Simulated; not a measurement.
# MgTl, r2SCAN: a self-consistent calculation at fixed positions

Program: an electronic-structure code (development build), plane waves with its own PAW datasets. The cell is a known structure type with other elements put in, then strained and with its atoms displaced. It was generated, and needn't be a real material.

## Input

Lengths are in Å, energies in eV and positions fractional. Keys for the starting density, mixing and convergence are left out.

```yaml
crystal:
  lattice:
    - [3.475827, 0.021915, 0.010481]
    - [0.021915, 3.591934, -0.020941]
    - [0.010481, -0.020941, 3.546396]
  atoms:
    - { symbol: Mg, position: [0.478008, 0.514997, 0.50416] }
    - { symbol: Tl, position: [0.988658, 0.0156, 0.01843] }
kpoints:
  mp_grid: { grid: [5, 5, 5], shift: [0.0, 0.0, 0.5] }
magnetization:
  spin_polarized: false
scf:
  occupations: { method: gaussian, width: 0.2776 }
  lower_state_search: "off"
hamiltonian:
  pseudopotentials: { kind: paw }
  xc: r2scan
basis:
  ecutwfc: 500
```

## Result

- Free energy: -13385.0203 eV per cell, -6692.5102 eV per atom (its zero depends on the PAW datasets)
- Energy extrapolated to zero smearing: -13385.0082 eV per cell
- Valence electrons: 23
- k-points at the start of the run: 63
- Spin: not polarised

Electrons near each atom are the smooth valence density's integral over a sphere (radii in Å: Mg 1.40, Tl 1.40). The spheres may overlap, only waves up to 11 Å⁻¹ are summed, and the values aren't ionic charges.

| Atom | Electrons |
|---|---|
| Mg 1 | 8.84 |
| Tl 2 | 11.43 |

Long-wave Fourier components of the smooth valence density, as its integral over the cell times exp(-iG·r), in electrons:

| h k l | d, Å | Re | Im |
|---|---|---|---|
| 0 1 0 | 3.591 | 0.64 | -0.09 |
| 0 0 1 | 3.546 | 0.53 | -0.75 |
| 1 0 0 | 3.476 | 0.58 | -0.46 |
| 0 1 -1 | 2.538 | 12.1 | -0.34 |
| 1 1 0 | 2.513 | 12.0 | 0.14 |
| 0 1 1 | 2.509 | 11.8 | -1.94 |
| 1 0 1 | 2.490 | 11.8 | 0.48 |
| 1 -1 0 | 2.482 | 11.6 | 2.40 |
| 1 0 -1 | 2.475 | 11.6 | 2.05 |
| 1 1 -1 | 2.054 | -1.89 | -0.06 |
| 1 1 1 | 2.047 | -1.94 | -0.67 |
| 1 -1 1 | 2.046 | -1.79 | -0.99 |
| 1 -1 -1 | 2.022 | -1.91 | -0.40 |
| 0 2 0 | 1.796 | 8.24 | -1.60 |

This state isn't known to be the ground state.
